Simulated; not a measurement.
# B2, a composed functional: a self-consistent calculation at fixed positions

Program: an electronic-structure code (development build), plane waves with its own PAW datasets. The system is an isolated atom, molecule or cluster in a periodic box.

## Input

Lengths are in Å, energies in eV and positions fractional. Keys for the starting density, mixing and convergence are left out.

```yaml
crystal:
  lattice:
    - [8.995401, 0.0, 0.0]
    - [0.0, 12.578599, 0.0]
    - [0.0, 0.0, 13.087484]
  atoms:
    - { symbol: B, position: [0.139114, 0.396422, 0.790074] }
    - { symbol: B, position: [0.072648, 0.34979, 0.657816] }
kpoints:
  mp_grid: { grid: [1, 1, 1], shift: [0.0, 0.0, 0.0] }
magnetization:
  spin_polarized: false
scf:
  occupations: { method: fermi_dirac }
  lower_state_search: "off"
hamiltonian:
  pseudopotentials: { kind: paw }
  xc: { exchange: rpw86, correlation: lda }
basis:
  ecutwfc: 420
```

## Result

- Free energy: -317.0175 eV per cell, -158.5087 eV per atom (its zero depends on the PAW datasets)
- Energy extrapolated to zero smearing: -316.8308 eV per cell
- Valence electrons: 6
- k-points at the start of the run: 1
- Spin: not polarised

Electrons near each atom are the smooth valence density's integral over a sphere (radii in Å: B 1.15). The spheres may overlap, only waves up to 11 Å⁻¹ are summed, and the values aren't ionic charges.

| Atom | Electrons |
|---|---|
| B 1 | 2.10 |
| B 2 | 2.10 |

Long-wave Fourier components of the smooth valence density, as its integral over the cell times exp(-iG·r), in electrons:

| h k l | d, Å | Re | Im |
|---|---|---|---|
| 0 0 1 | 13.088 | -0.84 | 5.08 |
| 0 1 0 | 12.579 | -3.92 | -4.01 |
| 0 1 1 | 9.069 | 3.66 | -2.56 |
| 0 1 -1 | 9.069 | -3.07 | 4.18 |
| 1 0 0 | 8.995 | 4.14 | -3.25 |
| 1 0 1 | 7.413 | 1.95 | 3.55 |
| 1 0 -1 | 7.413 | -3.70 | -3.39 |
| 1 1 0 | 7.317 | -4.71 | -0.63 |
| 1 -1 0 | 7.317 | -0.55 | 5.08 |
| 0 0 2 | 6.544 | -2.97 | -1.01 |
| 1 1 1 | 6.387 | 0.97 | -3.20 |
| 1 1 -1 | 6.387 | 0.15 | 4.87 |
| 1 -1 1 | 6.387 | -4.11 | -1.15 |
| 1 -1 -1 | 6.387 | 4.53 | -0.25 |

This state isn't known to be the ground state.
